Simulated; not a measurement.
# HF2Na, PBE: a self-consistent calculation at fixed positions

Program: an electronic-structure code (development build), plane waves with its own PAW datasets. The cell is disordered. It was generated, and needn't be a real material.

## Input

Lengths are in Å, energies in eV and positions fractional. Keys for the starting density, mixing and convergence are left out.

```yaml
crystal:
  lattice:
    - [4.237097, -0.618414, 0.452814]
    - [-0.220403, 4.029858, 0.103046]
    - [0.056163, -0.888443, 3.19717]
  atoms:
    - { symbol: H, position: [0.790406, 0.890865, 0.055547] }
    - { symbol: F, position: [0.182052, 0.448279, 0.33821] }
    - { symbol: F, position: [0.02246, 0.851673, 0.517348] }
    - { symbol: Na, position: [0.608627, 0.280655, 0.70762] }
kpoints:
  mp_grid: { grid: [4, 5, 6], shift: [0.5, 0.0, 0.5] }
magnetization:
  spin_polarized: false
scf:
  occupations: { method: fermi_dirac }
  lower_state_search: "off"
hamiltonian:
  pseudopotentials: { kind: paw }
  xc: pbe
basis:
  ecutwfc: 420
```

## Result

- Free energy: -3115.5844 eV per cell, -778.8961 eV per atom (its zero depends on the PAW datasets)
- Energy extrapolated to zero smearing: -3115.5607 eV per cell
- Valence electrons: 24
- k-points at the start of the run: 60
- Spin: not polarised

Electrons near each atom are the smooth valence density's integral over a sphere (radii in Å: H 0.66, F 0.96, Na 1.40). The spheres may overlap, only waves up to 11 Å⁻¹ are summed, and the values aren't ionic charges.

| Atom | Electrons |
|---|---|
| H 1 | 0.41 |
| F 2 | 6.56 |
| F 3 | 6.49 |
| Na 4 | 8.16 |

Long-wave Fourier components of the smooth valence density, as its integral over the cell times exp(-iG·r), in electrons:

| h k l | d, Å | Re | Im |
|---|---|---|---|
| 1 0 0 | 4.196 | 3.18 | -1.25 |
| 0 1 0 | 3.863 | -3.06 | -3.85 |
| 0 0 1 | 3.198 | -9.77 | 2.22 |
| 1 -1 0 | 3.106 | -0.55 | -4.81 |
| 0 1 -1 | 2.782 | -4.12 | -4.49 |
| 1 0 1 | 2.697 | -12.2 | -3.56 |
| 1 1 0 | 2.636 | 4.68 | 11.7 |
| 1 -1 1 | 2.593 | 9.10 | 1.10 |
| 1 0 -1 | 2.413 | 2.83 | 7.88 |
| 0 1 1 | 2.234 | 4.09 | 1.66 |
| 1 1 -1 | 2.117 | -1.51 | -12.0 |
| 2 0 0 | 2.098 | 2.05 | -9.41 |
| 2 -1 0 | 1.984 | 9.54 | 0.66 |
| 1 -1 -1 | 1.984 | -9.06 | 4.73 |

This state isn't known to be the ground state.
